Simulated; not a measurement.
# La2VO4, r2SCAN: a self-consistent calculation at fixed positions

Program: an electronic-structure code (development build), plane waves with its own PAW datasets. The cell is a known structure type with other elements put in, at an estimated volume. It was generated, and needn't be a real material.

## Input

Lengths are in Å, energies in eV and positions fractional. Keys for the starting density, mixing and convergence are left out.

```yaml
crystal:
  lattice:
    - [0.0, 3.97107534, 0.0]
    - [3.97107534, 0.0, 0.0]
    - [1.98553767, 1.98553767, -6.49705182]
  atoms:
    - { symbol: La, position: [0.3625, 0.3625, 0.275] }
    - { symbol: La, position: [0.6375, 0.6375, 0.725] }
    - { symbol: V, position: [0.0, 0.0, 0.0] }
    - { symbol: O, position: [0.5, 0.0, 0.0] }
    - { symbol: O, position: [0.0, 0.5, 0.0] }
    - { symbol: O, position: [0.1797, 0.1797, 0.6406] }
    - { symbol: O, position: [0.8203, 0.8203, 0.3594] }
kpoints:
  mp_grid: { grid: [5, 5, 3], shift: [0.0, 0.0, 0.0] }
magnetization:
  spin_polarized: false
scf:
  occupations: { method: fermi_dirac }
  lower_state_search: "off"
hamiltonian:
  pseudopotentials: { kind: paw }
  xc: r2scan
total_charge: 2
basis:
  ecutwfc: 500
```

## Result

- Free energy: -17757.1398 eV per cell, -2536.7343 eV per atom (its zero depends on the PAW datasets)
- Energy extrapolated to zero smearing: -17757.0818 eV per cell
- Valence electrons: 57
- k-points at the start of the run: 24
- Spin: not polarised

Electrons near each atom are the smooth valence density's integral over a sphere (radii in Å: La 1.40, V 1.40, O 0.95). The spheres may overlap, only waves up to 11 Å⁻¹ are summed, and the values aren't ionic charges.

| Atom | Electrons |
|---|---|
| La 1 | 7.93 |
| La 2 | 7.93 |
| V 3 | 12.30 |
| O 4 | 5.68 |
| O 5 | 5.68 |
| O 6 | 5.52 |
| O 7 | 5.52 |

Long-wave Fourier components of the smooth valence density, as its integral over the cell times exp(-iG·r), in electrons:

| h k l | d, Å | Re | Im |
|---|---|---|---|
| 0 0 1 | 6.497 | 12.8 | 0.00 |
| 0 1 0 | 3.798 | 6.53 | 0.00 |
| 0 1 1 | 3.798 | 6.53 | 0.00 |
| 1 0 0 | 3.798 | 6.53 | 0.00 |
| 1 0 1 | 3.798 | 6.53 | 0.00 |
| 0 0 2 | 3.248 | 7.53 | 0.00 |
| 0 1 2 | 2.927 | 5.80 | 0.00 |
| 0 1 -1 | 2.927 | 5.80 | 0.00 |
| 1 0 2 | 2.927 | 5.80 | 0.00 |
| 1 0 -1 | 2.927 | 5.80 | 0.00 |
| 1 1 1 | 2.808 | 14.9 | 0.00 |
| 1 -1 0 | 2.808 | 14.9 | 0.00 |
| 1 1 0 | 2.578 | -6.84 | 0.00 |
| 1 1 2 | 2.578 | -6.84 | 0.00 |

This state isn't known to be the ground state.
